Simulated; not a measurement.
# Te4CdAl2, LDA: a self-consistent calculation at fixed positions

Program: an electronic-structure code (development build), plane waves with its own PAW datasets. The cell is strained, with displaced atoms. It was generated, and needn't be a real material.

## Input

Lengths are in Å, energies in eV and positions fractional. Keys for the starting density, mixing and convergence are left out.

```yaml
crystal:
  lattice:
    - [0.00435, 6.146491, -0.013769]
    - [5.96699, 0.00435, 0.022671]
    - [2.962645, 3.089404, -6.177518]
  atoms:
    - { symbol: Te, position: [0.373831, 0.379048, 0.745765] }
    - { symbol: Te, position: [0.618025, 0.122286, 0.25536] }
    - { symbol: Te, position: [0.885736, 0.879363, 0.740501] }
    - { symbol: Te, position: [0.124535, 0.629227, 0.255284] }
    - { symbol: Cd, position: [0.982528, 0.004109, 0.004666] }
    - { symbol: Al, position: [0.754905, 0.243821, 0.508096] }
    - { symbol: Al, position: [0.488998, 0.485961, 0.02477] }
kpoints:
  mp_grid: { grid: [4, 4, 3], shift: [0.5, 0.0, 0.5] }
magnetization:
  spin_polarized: false
scf:
  occupations: { method: fermi_dirac }
  lower_state_search: "off"
hamiltonian:
  pseudopotentials: { kind: paw }
  xc: lda
basis:
  ecutwfc: 420
```

## Result

- Free energy: -36454.7120 eV per cell, -5207.8160 eV per atom (its zero depends on the PAW datasets)
- Energy extrapolated to zero smearing: -36454.7120 eV per cell
- Valence electrons: 90
- k-points at the start of the run: 24
- Spin: not polarised

Electrons near each atom are the smooth valence density's integral over a sphere (radii in Å: Te 1.40, Cd 1.40, Al 1.40). The spheres may overlap, only waves up to 11 Å⁻¹ are summed, and the values aren't ionic charges.

| Atom | Electrons |
|---|---|
| Te 1 | 14.19 |
| Te 2 | 14.27 |
| Te 3 | 14.22 |
| Te 4 | 14.22 |
| Cd 5 | 18.97 |
| Al 6 | 2.05 |
| Al 7 | 2.01 |

Long-wave Fourier components of the smooth valence density, as the integral over the cell of the density times exp(-iG·r), in electrons:

| h k l | d, Å | Re | Im |
|---|---|---|---|
| 0 0 1 | 6.182 | 15.7 | -0.69 |
| 1 0 1 | 5.514 | 15.5 | 0.64 |
| 1 0 0 | 5.494 | 16.0 | 2.34 |
| 0 1 0 | 5.390 | 16.1 | -1.86 |
| 0 1 1 | 5.358 | 15.7 | 0.09 |
| 1 1 1 | 4.284 | 16.0 | 0.92 |
| 1 -1 0 | 4.278 | 15.8 | 1.48 |
| 1 -1 1 | 3.532 | 15.6 | 44.2 |
| 1 1 0 | 3.525 | 17.2 | 44.1 |
| 1 1 2 | 3.518 | 16.0 | -42.5 |
| 1 -1 -1 | 3.504 | 16.5 | -40.0 |
| 1 0 2 | 3.430 | 14.2 | 1.86 |
| 1 0 -1 | 3.416 | 13.2 | 0.24 |
| 0 1 -1 | 3.403 | 13.2 | 0.51 |

This state isn't known to be the ground state.
